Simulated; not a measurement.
# K3Cl6Sc, r2SCAN: a self-consistent calculation at fixed positions

Program: an electronic-structure code (development build), plane waves with its own PAW datasets. The cell is a known structure type with other elements put in, at an estimated volume. It was generated, and needn't be a real material.

## Input

Lengths are in Å, energies in eV and positions fractional. Keys for the starting density, mixing and convergence are left out.

```yaml
crystal:
  lattice:
    - [0.0, 5.18654, 5.18654]
    - [5.18654, 0.0, 5.18654]
    - [5.18654, 5.18654, 0.0]
  atoms:
    - { symbol: K, position: [0.25, 0.25, 0.25] }
    - { symbol: K, position: [0.75, 0.75, 0.75] }
    - { symbol: K, position: [0.5, 0.5, 0.5] }
    - { symbol: Cl, position: [0.2299, 0.7701, 0.7701] }
    - { symbol: Cl, position: [0.7701, 0.2299, 0.7701] }
    - { symbol: Cl, position: [0.7701, 0.2299, 0.2299] }
    - { symbol: Cl, position: [0.2299, 0.7701, 0.2299] }
    - { symbol: Cl, position: [0.7701, 0.7701, 0.2299] }
    - { symbol: Cl, position: [0.2299, 0.2299, 0.7701] }
    - { symbol: Sc, position: [0.0, 0.0, 0.0] }
kpoints:
  mp_grid: { grid: [3, 3, 3], shift: [0.0, 0.0, 0.0] }
magnetization:
  spin_polarized: false
scf:
  occupations: { method: gaussian, width: 0.0829 }
  lower_state_search: "off"
hamiltonian:
  pseudopotentials: { kind: paw }
  xc: r2scan
basis:
  ecutwfc: 500
```

## Result

- Free energy: -13291.8145 eV per cell, -1329.1814 eV per atom (its zero depends on the PAW datasets)
- Energy extrapolated to zero smearing: -13291.8145 eV per cell
- Valence electrons: 80
- k-points at the start of the run: 4
- Spin: not polarised

Electrons near each atom are the smooth valence density's integral over a sphere (radii in Å: K 1.40, Cl 1.28, Sc 1.40). The spheres may overlap, only waves up to 11 Å⁻¹ are summed, and the values aren't ionic charges.

| Atom | Electrons |
|---|---|
| K 1 | 7.77 |
| K 2 | 7.77 |
| K 3 | 7.97 |
| Cl 4 | 6.30 |
| Cl 5 | 6.30 |
| Cl 6 | 6.30 |
| Cl 7 | 6.30 |
| Cl 8 | 6.30 |
| Cl 9 | 6.30 |
| Sc 10 | 9.87 |

Long-wave Fourier components of the smooth valence density, as its integral over the cell times exp(-iG·r), in electrons:

| h k l | d, Å | Re | Im |
|---|---|---|---|
| 0 0 1 | 5.989 | 6.16 | 0.00 |
| 0 1 0 | 5.989 | 6.16 | 0.00 |
| 1 0 0 | 5.989 | 6.16 | 0.00 |
| 1 1 1 | 5.989 | 6.16 | 0.00 |
| 0 1 1 | 5.186 | 13.4 | 0.00 |
| 1 0 1 | 5.186 | 13.4 | 0.00 |
| 1 1 0 | 5.186 | 13.4 | 0.00 |
| 0 1 -1 | 3.667 | 16.4 | 0.00 |
| 1 0 -1 | 3.667 | 16.4 | 0.00 |
| 1 1 2 | 3.667 | 16.4 | 0.00 |
| 1 2 1 | 3.667 | 16.4 | 0.00 |
| 1 -1 0 | 3.667 | 16.4 | 0.00 |
| 2 1 1 | 3.667 | 16.4 | 0.00 |
| 0 1 2 | 3.128 | 0.29 | 0.00 |

This state isn't known to be the ground state.
